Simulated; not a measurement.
# O6La2Mo, PBE: a self-consistent calculation at fixed positions

Program: an electronic-structure code (development build), plane waves with its own PAW datasets. The cell matches entry 1539106 of the Crystallography Open Database, at 1.014 times its volume per atom.

## Input

Lengths are in Å, energies in eV and positions fractional. Keys for the starting density, mixing and convergence are left out.

```yaml
crystal:
  lattice:
    - [0.0, 4.107586, 0.0]
    - [4.107586, 0.0, 0.0]
    - [2.053793, 2.053793, -8.031341]
  atoms:
    - { symbol: O, position: [0.31, 0.31, 0.88] }
    - { symbol: O, position: [0.69, 0.19, 0.12] }
    - { symbol: O, position: [0.81, 0.81, 0.88] }
    - { symbol: O, position: [0.19, 0.69, 0.12] }
    - { symbol: O, position: [0.75, 0.25, 0.5] }
    - { symbol: O, position: [0.25, 0.75, 0.5] }
    - { symbol: La, position: [0.174, 0.174, 0.652] }
    - { symbol: La, position: [0.826, 0.826, 0.348] }
    - { symbol: Mo, position: [0.5, 0.5, 0.0] }
kpoints:
  mp_grid: { grid: [5, 5, 3], shift: [0.5, 0.5, 0.0] }
magnetization:
  spin_polarized: false
scf:
  occupations: { method: fermi_dirac }
  lower_state_search: "off"
hamiltonian:
  pseudopotentials: { kind: paw }
  xc: pbe
basis:
  ecutwfc: 420
```

## Result

- Free energy: -20871.1353 eV per cell, -2319.0150 eV per atom (its zero depends on the PAW datasets)
- Energy extrapolated to zero smearing: -20871.1353 eV per cell
- Valence electrons: 72
- k-points at the start of the run: 24
- Spin: not polarised

Electrons near each atom are the smooth valence density's integral over a sphere (radii in Å: O 0.95, La 1.40, Mo 1.40). The spheres may overlap, only waves up to 11 Å⁻¹ are summed, and the values aren't ionic charges.

| Atom | Electrons |
|---|---|
| O 1 | 5.80 |
| O 2 | 5.80 |
| O 3 | 5.80 |
| O 4 | 5.80 |
| O 5 | 5.71 |
| O 6 | 5.71 |
| La 7 | 8.36 |
| La 8 | 8.36 |
| Mo 9 | 14.76 |

Long-wave Fourier components of the smooth valence density, as its integral over the cell times exp(-iG·r), in electrons:

| h k l | d, Å | Re | Im |
|---|---|---|---|
| 0 0 1 | 8.031 | 7.02 | 0.00 |
| 0 0 2 | 4.016 | 17.5 | 0.00 |
| 0 1 0 | 3.979 | -3.95 | 0.00 |
| 0 1 1 | 3.979 | -3.95 | 0.00 |
| 1 0 0 | 3.979 | -3.95 | 0.00 |
| 1 0 1 | 3.979 | -3.95 | 0.00 |
| 0 1 2 | 3.259 | -17.3 | 0.00 |
| 0 1 -1 | 3.259 | -17.3 | 0.00 |
| 1 0 2 | 3.259 | -17.3 | 0.00 |
| 1 0 -1 | 3.259 | -17.3 | 0.00 |
| 1 1 1 | 2.905 | 6.01 | 0.00 |
| 1 -1 0 | 2.905 | 6.01 | 0.00 |
| 1 1 0 | 2.731 | 11.4 | 11.7 |
| 1 1 2 | 2.731 | 11.4 | -11.7 |

This state isn't known to be the ground state.
